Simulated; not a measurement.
# ZrF6Cs2Rh, PBE: a self-consistent calculation at fixed positions

Program: an electronic-structure code (development build), plane waves with its own PAW datasets. The cell is a crystal's, with a point defect. It was generated, and needn't be a real material.

## Input

Lengths are in Å, energies in eV and positions fractional. Keys for the starting density, mixing and convergence are left out.

```yaml
crystal:
  lattice:
    - [3.264406, 5.656466, -0.024679]
    - [-3.246652, 5.646216, -0.001891]
    - [-0.017812, -0.01199, 5.116344]
  atoms:
    - { symbol: Zr, position: [0.007214, 0.981668, 0.008219] }
    - { symbol: F, position: [0.148827, 0.680483, 0.188228] }
    - { symbol: F, position: [0.152155, 0.165305, 0.217947] }
    - { symbol: F, position: [0.687557, 0.153199, 0.181788] }
    - { symbol: F, position: [0.850671, 0.320624, 0.809045] }
    - { symbol: F, position: [0.318869, 0.83772, 0.80242] }
    - { symbol: F, position: [0.832967, 0.833914, 0.807062] }
    - { symbol: Cs, position: [0.350089, 0.323387, 0.707579] }
    - { symbol: Cs, position: [0.644176, 0.675437, 0.305765] }
    - { symbol: Rh, position: [0.113348, 0.907565, 0.497382] }
kpoints:
  mp_grid: { grid: [3, 3, 4], shift: [0.0, 0.5, 0.5] }
magnetization:
  spin_polarized: false
scf:
  occupations: { method: fermi_dirac }
  lower_state_search: "off"
hamiltonian:
  pseudopotentials: { kind: paw }
  xc: pbe
basis:
  ecutwfc: 420
```

## Result

- Free energy: -26786.2145 eV per cell, -2678.6214 eV per atom (its zero depends on the PAW datasets)
- Energy extrapolated to zero smearing: -26786.1097 eV per cell
- Valence electrons: 89
- k-points at the start of the run: 18
- Spin: not polarised

Electrons near each atom are the smooth valence density's integral over a sphere (radii in Å: Zr 1.40, F 0.96, Cs 1.40, Rh 1.40). The spheres may overlap, only waves up to 11 Å⁻¹ are summed, and the values aren't ionic charges.

| Atom | Electrons |
|---|---|
| Zr 1 | 10.63 |
| F 2 | 6.79 |
| F 3 | 6.69 |
| F 4 | 6.72 |
| F 5 | 6.69 |
| F 6 | 6.79 |
| F 7 | 6.70 |
| Cs 8 | 6.69 |
| Cs 9 | 6.70 |
| Rh 10 | 16.44 |

Long-wave Fourier components of the smooth valence density, as its integral over the cell times exp(-iG·r), in electrons:

| h k l | d, Å | Re | Im |
|---|---|---|---|
| 1 1 0 | 5.651 | 25.8 | -1.70 |
| 1 0 0 | 5.649 | 22.5 | -9.57 |
| 0 1 0 | 5.634 | 24.2 | 9.26 |
| 0 0 1 | 5.116 | 4.15 | -0.51 |
| 1 0 -1 | 3.808 | 4.12 | 10.3 |
| 1 1 -1 | 3.802 | -2.57 | 4.80 |
| 0 1 1 | 3.795 | -1.57 | -6.99 |
| 1 1 1 | 3.784 | 0.31 | 2.80 |
| 0 1 -1 | 3.781 | 1.77 | -4.92 |
| 1 0 1 | 3.776 | -0.23 | 7.78 |
| 2 1 0 | 3.265 | 9.70 | -9.13 |
| 1 2 0 | 3.256 | 12.3 | 6.29 |
| 1 -1 0 | 3.256 | 5.27 | -10.9 |
| 2 2 0 | 2.826 | -3.96 | -2.70 |

This state isn't known to be the ground state.
